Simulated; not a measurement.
# K4Te3Cl, a composed functional: a self-consistent calculation at fixed positions

Program: an electronic-structure code (development build), plane waves with its own PAW datasets. The cell is a known structure type with other elements put in, at an estimated volume, with no exact symmetry. It was generated, and needn't be a real material.

## Input

Lengths are in Å, energies in eV and positions fractional. Keys for the starting density, mixing and convergence are left out.

```yaml
crystal:
  lattice:
    - [6.55552795, -0.10993453, 0.12868654]
    - [-0.10993453, 6.9254609, 0.20597319]
    - [0.12868654, 0.20597319, 6.68816595]
  atoms:
    - { symbol: K, position: [0.020469, 0.048936, 0.918572] }
    - { symbol: K, position: [0.571206, 0.457742, 0.04591] }
    - { symbol: K, position: [0.532826, 0.968257, 0.520665] }
    - { symbol: K, position: [0.032437, 0.531217, 0.533841] }
    - { symbol: Te, position: [0.980412, 0.464221, 0.005745] }
    - { symbol: Te, position: [0.014497, 0.07752, 0.507222] }
    - { symbol: Te, position: [0.495272, 0.008925, 0.02542] }
    - { symbol: Cl, position: [0.460971, 0.471381, 0.457103] }
kpoints:
  mp_grid: { grid: [3, 3, 3], shift: [0.5, 0.5, 0.5] }
magnetization:
  spin_polarized: false
scf:
  occupations: { method: fermi_dirac }
  lower_state_search: "off"
hamiltonian:
  pseudopotentials: { kind: paw }
  xc: { exchange: r2scan, correlation: pbe }
basis:
  ecutwfc: 500
```

## Result

- Free energy: -28242.0026 eV per cell, -3530.2503 eV per atom (its zero depends on the PAW datasets)
- Energy extrapolated to zero smearing: -28241.8122 eV per cell
- Valence electrons: 91
- k-points at the start of the run: 14
- Spin: not polarised

Electrons near each atom are the smooth valence density's integral over a sphere (radii in Å: K 1.40, Te 1.40, Cl 1.28). The spheres may overlap, only waves up to 11 Å⁻¹ are summed, and the values aren't ionic charges.

| Atom | Electrons |
|---|---|
| K 1 | 7.96 |
| K 2 | 7.96 |
| K 3 | 7.85 |
| K 4 | 7.88 |
| Te 5 | 14.12 |
| Te 6 | 14.08 |
| Te 7 | 14.05 |
| Cl 8 | 6.25 |

Long-wave Fourier components of the smooth valence density, as its integral over the cell times exp(-iG·r), in electrons:

| h k l | d, Å | Re | Im |
|---|---|---|---|
| 0 1 0 | 6.913 | 6.66 | -13.3 |
| 0 0 1 | 6.675 | 6.91 | 0.34 |
| 1 0 0 | 6.549 | 8.57 | 0.83 |
| 0 1 1 | 4.956 | -6.73 | 2.20 |
| 1 -1 0 | 4.838 | -9.40 | 5.01 |
| 1 0 1 | 4.772 | -6.24 | 14.9 |
| 1 1 0 | 4.675 | -9.17 | -9.97 |
| 0 1 -1 | 4.661 | -6.46 | -7.60 |
| 1 0 -1 | 4.583 | -8.30 | -3.45 |
| 1 1 1 | 3.962 | -12.6 | -4.59 |
| 1 -1 -1 | 3.942 | -14.4 | -10.9 |
| 1 -1 1 | 3.893 | -18.8 | -8.84 |
| 1 1 -1 | 3.708 | -14.3 | -5.29 |
| 0 2 0 | 3.456 | 49.8 | -4.09 |

This state isn't known to be the ground state.
